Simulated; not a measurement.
# Bi2LaBrO4, PBEsol with spin-orbit coupling: a self-consistent calculation at fixed positions

Program: an electronic-structure code (development build), plane waves with its own PAW datasets. The cell is a known structure type with other elements put in, then strained and with its atoms displaced. It was generated, and needn't be a real material.

## Input

Lengths are in Å, energies in eV and positions fractional. Keys for the starting density, mixing and convergence are left out.

```yaml
crystal:
  lattice:
    - [3.912279, -0.000705, -0.004289]
    - [-0.000705, 3.915103, 0.00084]
    - [-0.010055, 0.00197, 9.173393]
  atoms:
    - { symbol: Bi, position: [0.493367, 0.508852, 0.707717] }
    - { symbol: Bi, position: [0.614353, 0.498031, 0.301172] }
    - { symbol: La, position: [0.03485, 0.018812, 0.966658] }
    - { symbol: Br, position: [0.07574, 0.037176, 0.487099] }
    - { symbol: O, position: [0.567812, 0.006369, 0.836197] }
    - { symbol: O, position: [0.063602, 0.549903, 0.821589] }
    - { symbol: O, position: [0.557509, 0.98039, 0.161762] }
    - { symbol: O, position: [0.98141, 0.481428, 0.172218] }
kpoints:
  mp_grid: { grid: [5, 5, 2], shift: [0.5, 0.0, 0.0] }
magnetization:
  noncollinear: true
  spin_orbit: true
scf:
  occupations: { method: cold, width: 0.0352 }
hamiltonian:
  pseudopotentials: { kind: paw_fr }
  xc: pbesol
basis:
  ecutwfc: 420
```

## Result

- Free energy: -35715.0723 eV per cell, -4464.3840 eV per atom (its zero depends on the PAW datasets)
- Energy extrapolated to zero smearing: -35715.0723 eV per cell
- Valence electrons: 72
- k-points at the start of the run: 26
- Spin: spinor wavefunctions, with every site's spin moment under 0.01 μB

Electrons near each atom are the smooth valence density's integral over a sphere (radii in Å: Bi 1.40, La 1.40, Br 1.40, O 0.95). The spheres may overlap, only waves up to 11 Å⁻¹ are summed, and the values aren't ionic charges.

| Atom | Electrons |
|---|---|
| Bi 1 | 12.87 |
| Bi 2 | 13.07 |
| La 3 | 8.37 |
| Br 4 | 6.08 |
| O 5 | 5.71 |
| O 6 | 5.76 |
| O 7 | 5.56 |
| O 8 | 5.73 |

Long-wave Fourier components of the smooth valence density, as its integral over the cell times exp(-iG·r), in electrons:

| h k l | d, Å | Re | Im |
|---|---|---|---|
| 0 0 1 | 9.173 | 6.54 | 1.69 |
| 0 0 2 | 4.587 | -18.4 | 4.12 |
| 0 1 0 | 3.915 | -9.45 | 0.17 |
| 1 0 0 | 3.912 | -7.45 | 5.41 |
| 1 0 -1 | 3.602 | -2.12 | 1.74 |
| 0 1 1 | 3.601 | 6.08 | 1.65 |
| 0 1 -1 | 3.600 | 9.54 | -0.08 |
| 1 0 1 | 3.596 | 14.2 | -1.44 |
| 0 0 3 | 3.058 | -5.35 | -0.02 |
| 1 0 -2 | 2.980 | 17.1 | -8.67 |
| 0 1 2 | 2.978 | 20.0 | -0.47 |
| 0 1 -2 | 2.977 | 20.5 | -3.75 |
| 1 0 2 | 2.973 | 15.0 | -4.59 |
| 1 -1 0 | 2.768 | 2.15 | -1.08 |

This state isn't known to be the ground state.
